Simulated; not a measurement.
# PrRu2Ge2, a composed functional: a self-consistent calculation at fixed positions

Program: an electronic-structure code (development build), plane waves with its own PAW datasets. The cell is a known structure type with other elements put in, at an estimated volume. It was generated, and needn't be a real material.

## Input

Lengths are in Å, energies in eV and positions fractional. Keys for the starting density, mixing and convergence are left out.

```yaml
crystal:
  lattice:
    - [0.0, 4.31584907, 0.0]
    - [4.31584907, 0.0, 0.0]
    - [2.15792453, 2.15792453, -5.06791582]
  atoms:
    - { symbol: Pr, position: [0.0, 0.0, 0.0] }
    - { symbol: Ru, position: [0.75, 0.25, 0.5] }
    - { symbol: Ru, position: [0.25, 0.75, 0.5] }
    - { symbol: Ge, position: [0.366, 0.366, 0.268] }
    - { symbol: Ge, position: [0.634, 0.634, 0.732] }
kpoints:
  mp_grid: { grid: [5, 5, 4], shift: [0.0, 0.0, 0.5] }
magnetization:
  spin_polarized: false
scf:
  occupations: { method: fermi_dirac }
  lower_state_search: "off"
hamiltonian:
  pseudopotentials: { kind: paw }
  xc: { exchange: { rpbe: 0.16, b88: 0.84 }, correlation: pbe }
basis:
  ecutwfc: 420
```

## Result

- Free energy: -27356.8541 eV per cell, -5471.3708 eV per atom (its zero depends on the PAW datasets)
- Energy extrapolated to zero smearing: -27356.6315 eV per cell
- Valence electrons: 73
- k-points at the start of the run: 30
- Spin: not polarised

Electrons near each atom are the smooth valence density's integral over a sphere (radii in Å: Pr 1.40, Ru 1.40, Ge 1.40). The spheres may overlap, only waves up to 11 Å⁻¹ are summed, and the values aren't ionic charges.

| Atom | Electrons |
|---|---|
| Pr 1 | 10.35 |
| Ru 2 | 15.28 |
| Ru 3 | 15.28 |
| Ge 4 | 13.37 |
| Ge 5 | 13.37 |

Long-wave Fourier components of the smooth valence density, as its integral over the cell times exp(-iG·r), in electrons:

| h k l | d, Å | Re | Im |
|---|---|---|---|
| 0 0 1 | 5.068 | -20.0 | 0.00 |
| 0 1 0 | 3.971 | -7.04 | 0.00 |
| 0 1 1 | 3.971 | -7.04 | 0.00 |
| 1 0 0 | 3.971 | -7.04 | 0.00 |
| 1 0 1 | 3.971 | -7.04 | 0.00 |
| 1 -1 0 | 3.052 | 5.56 | 0.00 |
| 1 1 1 | 3.052 | 5.56 | 0.00 |
| 0 1 -1 | 2.660 | 19.3 | 0.00 |
| 1 0 -1 | 2.660 | 19.3 | 0.00 |
| 0 1 2 | 2.660 | 19.3 | 0.00 |
| 1 0 2 | 2.660 | 19.3 | 0.00 |
| 1 1 0 | 2.614 | 19.2 | 0.00 |
| 1 -1 1 | 2.614 | 19.2 | 0.00 |
| 1 -1 -1 | 2.614 | 19.2 | 0.00 |

This state isn't known to be the ground state.
